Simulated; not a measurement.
# SCe, r2SCAN: a self-consistent calculation at fixed positions

Program: an electronic-structure code (development build), plane waves with its own PAW datasets. The cell is a crystal's, with a point defect. It was generated, and needn't be a real material.

## Input

Lengths are in Å, energies in eV and positions fractional. Keys for the starting density, mixing and convergence are left out.

```yaml
crystal:
  lattice:
    - [-0.039227, 2.833072, 2.819532]
    - [2.843349, -0.067796, 2.848101]
    - [2.777327, 2.795619, -0.001774]
  atoms:
    - { symbol: S, position: [0.037838, 0.082195, 0.9977] }
    - { symbol: Ce, position: [0.585142, 0.450925, 0.456652] }
kpoints:
  mp_grid: { grid: [6, 5, 6], shift: [0.0, 0.5, 0.0] }
magnetization:
  spin_polarized: true
scf:
  occupations: { method: fermi_dirac }
hamiltonian:
  pseudopotentials: { kind: paw }
  xc: r2scan
basis:
  ecutwfc: 500
```

## Result

- Free energy: -7498.9092 eV per cell, -3749.4546 eV per atom (its zero depends on the PAW datasets)
- Energy extrapolated to zero smearing: -7498.8632 eV per cell
- Valence electrons: 18
- k-points at the start of the run: 92
- Spin: collinear
- Total spin moment of the cell: about 1.0 μB

Electrons near each atom are the smooth valence density's integral over a sphere (radii in Å: S 1.32, Ce 1.40). The spheres may overlap, only waves up to 11 Å⁻¹ are summed, and the values aren't ionic charges. The spin moments are the program's own, from other spheres that don't overlap.

| Atom | Electrons | Spin moment, μB |
|---|---|---|
| S 1 | 5.70 | -0.01 |
| Ce 2 | 9.58 | 0.81 |

Long-wave Fourier components of the smooth valence density, as the integral over the cell of the density times exp(-iG·r), in electrons:

| h k l | d, Å | Re | Im |
|---|---|---|---|
| 0 1 0 | 3.339 | -2.44 | -3.27 |
| 1 0 0 | 3.294 | -1.55 | 2.00 |
| 0 0 1 | 3.237 | -1.96 | -1.37 |
| 1 1 1 | 3.234 | -2.98 | -2.32 |
| 1 0 1 | 2.847 | 6.45 | -1.63 |
| 1 1 0 | 2.834 | 5.81 | -2.59 |
| 0 1 1 | 2.828 | 5.51 | 1.07 |
| 1 -1 0 | 2.045 | 1.96 | -0.96 |
| 0 1 -1 | 2.019 | 2.36 | -0.40 |
| 1 2 1 | 2.011 | 1.67 | -0.28 |
| 2 1 1 | 1.998 | 1.82 | -1.42 |
| 1 0 -1 | 1.993 | 1.74 | -1.22 |
| 1 1 2 | 1.970 | 1.88 | -0.07 |
| 1 -1 1 | 1.739 | -0.28 | 0.49 |

This state isn't known to be the ground state. An open f shell has many self-consistent states, and a run often ends in a higher one.
